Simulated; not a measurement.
# Nb5Pd4P4, PBE: a self-consistent calculation at fixed positions

Program: an electronic-structure code (development build), plane waves with its own PAW datasets. The cell is strained, with displaced atoms. It was generated, and needn't be a real material.

## Input

Lengths are in Å, energies in eV and positions fractional. Keys for the starting density, mixing and convergence are left out.

```yaml
crystal:
  lattice:
    - [0.020792, 0.001864, 3.720896]
    - [5.21072, -5.086106, 1.887263]
    - [5.265803, 5.161981, -1.82835]
  atoms:
    - { symbol: Nb, position: [0.051665, 0.952755, 0.981246] }
    - { symbol: Nb, position: [0.359392, 0.926393, 0.692831] }
    - { symbol: Nb, position: [0.34315, 0.289838, 0.932999] }
    - { symbol: Nb, position: [0.54265, 0.083395, 0.275906] }
    - { symbol: Nb, position: [0.725573, 0.695207, 0.0681] }
    - { symbol: Pd, position: [0.141024, 0.318984, 0.508548] }
    - { symbol: Pd, position: [0.460389, 0.489475, 0.24741] }
    - { symbol: Pd, position: [0.93251, 0.6919, 0.478023] }
    - { symbol: Pd, position: [0.581078, 0.499652, 0.675871] }
    - { symbol: P, position: [0.312575, 0.808493, 0.283917] }
    - { symbol: P, position: [0.003044, 0.710393, 0.812022] }
    - { symbol: P, position: [0.731077, 0.186308, 0.707381] }
    - { symbol: P, position: [0.925386, 0.285527, 0.156815] }
kpoints:
  mp_grid: { grid: [5, 3, 3], shift: [0.0, 0.5, 0.5] }
magnetization:
  spin_polarized: false
scf:
  occupations: { method: fermi_dirac }
  lower_state_search: "off"
hamiltonian:
  pseudopotentials: { kind: paw }
  xc: pbe
basis:
  ecutwfc: 420
```

## Result

- Free energy: -53681.3028 eV per cell, -4129.3310 eV per atom (its zero depends on the PAW datasets)
- Energy extrapolated to zero smearing: -53681.1833 eV per cell
- Valence electrons: 157
- k-points at the start of the run: 23
- Spin: not polarised

Electrons near each atom are the smooth valence density's integral over a sphere (radii in Å: Nb 1.40, Pd 1.40, P 1.39). The spheres may overlap, only waves up to 11 Å⁻¹ are summed, and the values aren't ionic charges.

| Atom | Electrons |
|---|---|
| Nb 1 | 11.97 |
| Nb 2 | 11.40 |
| Nb 3 | 11.48 |
| Nb 4 | 11.45 |
| Nb 5 | 11.59 |
| Pd 6 | 17.53 |
| Pd 7 | 17.75 |
| Pd 8 | 17.54 |
| Pd 9 | 17.61 |
| P 10 | 5.21 |
| P 11 | 5.29 |
| P 12 | 5.12 |
| P 13 | 5.30 |

Long-wave Fourier components of the smooth valence density, as its integral over the cell times exp(-iG·r), in electrons:

| h k l | d, Å | Re | Im |
|---|---|---|---|
| 0 0 1 | 7.380 | -11.8 | -2.13 |
| 0 1 0 | 7.273 | -20.4 | 1.76 |
| 0 1 1 | 5.238 | 17.4 | 4.56 |
| 0 1 -1 | 5.125 | 16.5 | -2.09 |
| 0 0 2 | 3.690 | 2.61 | -10.7 |
| 0 2 0 | 3.636 | 2.25 | 5.71 |
| 1 1 0 | 3.519 | -6.02 | 2.96 |
| 1 0 0 | 3.498 | -11.3 | -5.79 |
| 1 1 -1 | 3.496 | 1.16 | -3.05 |
| 1 0 -1 | 3.494 | -10.3 | -2.13 |
| 0 1 2 | 3.320 | 6.31 | 12.7 |
| 0 2 1 | 3.291 | -7.89 | 1.75 |
| 0 1 -2 | 3.262 | -1.41 | -6.61 |
| 0 2 -1 | 3.234 | 14.8 | 0.43 |

This state isn't known to be the ground state.
